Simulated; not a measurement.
# Si6Y6Al3Sn2Mn6N2, r2SCAN: a self-consistent calculation at fixed positions

Program: an electronic-structure code (development build), plane waves with its own PAW datasets. The cell is a stack of two films. It was generated, and needn't be a real material.

## Input

Lengths are in Å, energies in eV and positions fractional. Keys for the starting density, mixing and convergence are left out.

```yaml
crystal:
  lattice:
    - [5.564139, -0.019056, 0.035734]
    - [2.680953, 4.79143, 0.073493]
    - [0.100835, 0.181256, 15.819014]
  atoms:
    - { symbol: Si, position: [0.744863, 0.566586, 0.194533] }
    - { symbol: Si, position: [0.567015, 0.387925, 0.417867] }
    - { symbol: Si, position: [0.393687, 0.207982, 0.642088] }
    - { symbol: Si, position: [0.323352, 0.981268, 0.194093] }
    - { symbol: Si, position: [0.158307, 0.795771, 0.417335] }
    - { symbol: Si, position: [0.976243, 0.622754, 0.64278] }
    - { symbol: "Y", position: [0.806923, 0.034261, 0.128102] }
    - { symbol: "Y", position: [0.61879, 0.862014, 0.354743] }
    - { symbol: "Y", position: [0.442286, 0.683403, 0.578833] }
    - { symbol: "Y", position: [0.446998, 0.693007, 0.032697] }
    - { symbol: "Y", position: [0.273755, 0.507564, 0.258419] }
    - { symbol: "Y", position: [0.101551, 0.32687, 0.484416] }
    - { symbol: Al, position: [0.123521, 0.372774, 0.08145] }
    - { symbol: Al, position: [0.950176, 0.177793, 0.305894] }
    - { symbol: Al, position: [0.772117, 0.008116, 0.534354] }
    - { symbol: Sn, position: [0.009106, 0.866833, 0.727897] }
    - { symbol: Sn, position: [0.685472, 0.525493, 0.878526] }
    - { symbol: Mn, position: [0.513897, 0.857051, 0.729354] }
    - { symbol: Mn, position: [0.174153, 0.527014, 0.87798] }
    - { symbol: Mn, position: [0.522828, 0.351787, 0.731456] }
    - { symbol: Mn, position: [0.173182, 0.024834, 0.876852] }
    - { symbol: Mn, position: [0.012942, 0.359627, 0.731709] }
    - { symbol: Mn, position: [0.68382, 0.018651, 0.878743] }
    - { symbol: "N", position: [0.346096, 0.190445, 0.808058] }
    - { symbol: "N", position: [0.013952, 0.853417, 0.955095] }
kpoints:
  mp_grid: { grid: [4, 4, 2], shift: [0.5, 0.5, 0.0] }
magnetization:
  spin_polarized: false
scf:
  occupations: { method: fermi_dirac }
  lower_state_search: "off"
hamiltonian:
  pseudopotentials: { kind: paw }
  xc: r2scan
basis:
  ecutwfc: 500
```

## Result

- Free energy: -64883.0738 eV per cell, -2595.3230 eV per atom (its zero depends on the PAW datasets)
- Energy extrapolated to zero smearing: -64882.6606 eV per cell
- Valence electrons: 227
- k-points at the start of the run: 16
- Spin: not polarised

Electrons near each atom are the smooth valence density's integral over a sphere (radii in Å: Si 1.40, Y 1.40, Al 1.40, Sn 1.40, Mn 1.40, N 1.02). The spheres may overlap, only waves up to 11 Å⁻¹ are summed, and the values aren't ionic charges.

| Atom | Electrons |
|---|---|
| Si 1 | 3.63 |
| Si 2 | 3.66 |
| Si 3 | 4.64 |
| Si 4 | 3.65 |
| Si 5 | 3.67 |
| Si 6 | 5.02 |
| Y 7 | 8.90 |
| Y 8 | 9.00 |
| Y 9 | 9.08 |
| Y 10 | 8.97 |
| Y 11 | 9.00 |
| Y 12 | 9.01 |
| Al 13 | 2.02 |
| Al 14 | 2.27 |
| Al 15 | 2.22 |
| Sn 16 | 12.85 |
| Sn 17 | 12.51 |
| Mn 18 | 15.01 |
| Mn 19 | 14.79 |
| Mn 20 | 15.20 |
| Mn 21 | 14.93 |
| Mn 22 | 15.31 |
| Mn 23 | 14.77 |
| N 24 | 5.08 |
| N 25 | 4.80 |

Long-wave Fourier components of the smooth valence density, as its integral over the cell times exp(-iG·r), in electrons:

| h k l | d, Å | Re | Im |
|---|---|---|---|
| 0 0 1 | 15.815 | 21.7 | 70.4 |
| 0 0 2 | 7.907 | -41.3 | 31.2 |
| 0 0 3 | 5.272 | -15.0 | -7.73 |
| 1 0 0 | 4.865 | -9.06 | -9.79 |
| 0 1 0 | 4.800 | -0.19 | 9.01 |
| 1 1 0 | 4.762 | -2.73 | 2.48 |
| 1 0 -1 | 4.650 | -1.15 | 3.52 |
| 1 0 1 | 4.650 | 8.83 | 3.47 |
| 0 1 1 | 4.623 | 15.5 | 5.20 |
| 1 1 1 | 4.589 | 15.4 | 1.60 |
| 0 1 -1 | 4.563 | 3.50 | 4.26 |
| 1 1 -1 | 4.531 | 6.61 | 10.8 |
| 0 1 2 | 4.146 | 2.60 | 13.7 |
| 1 0 -2 | 4.144 | 1.36 | -5.69 |

This state isn't known to be the ground state.
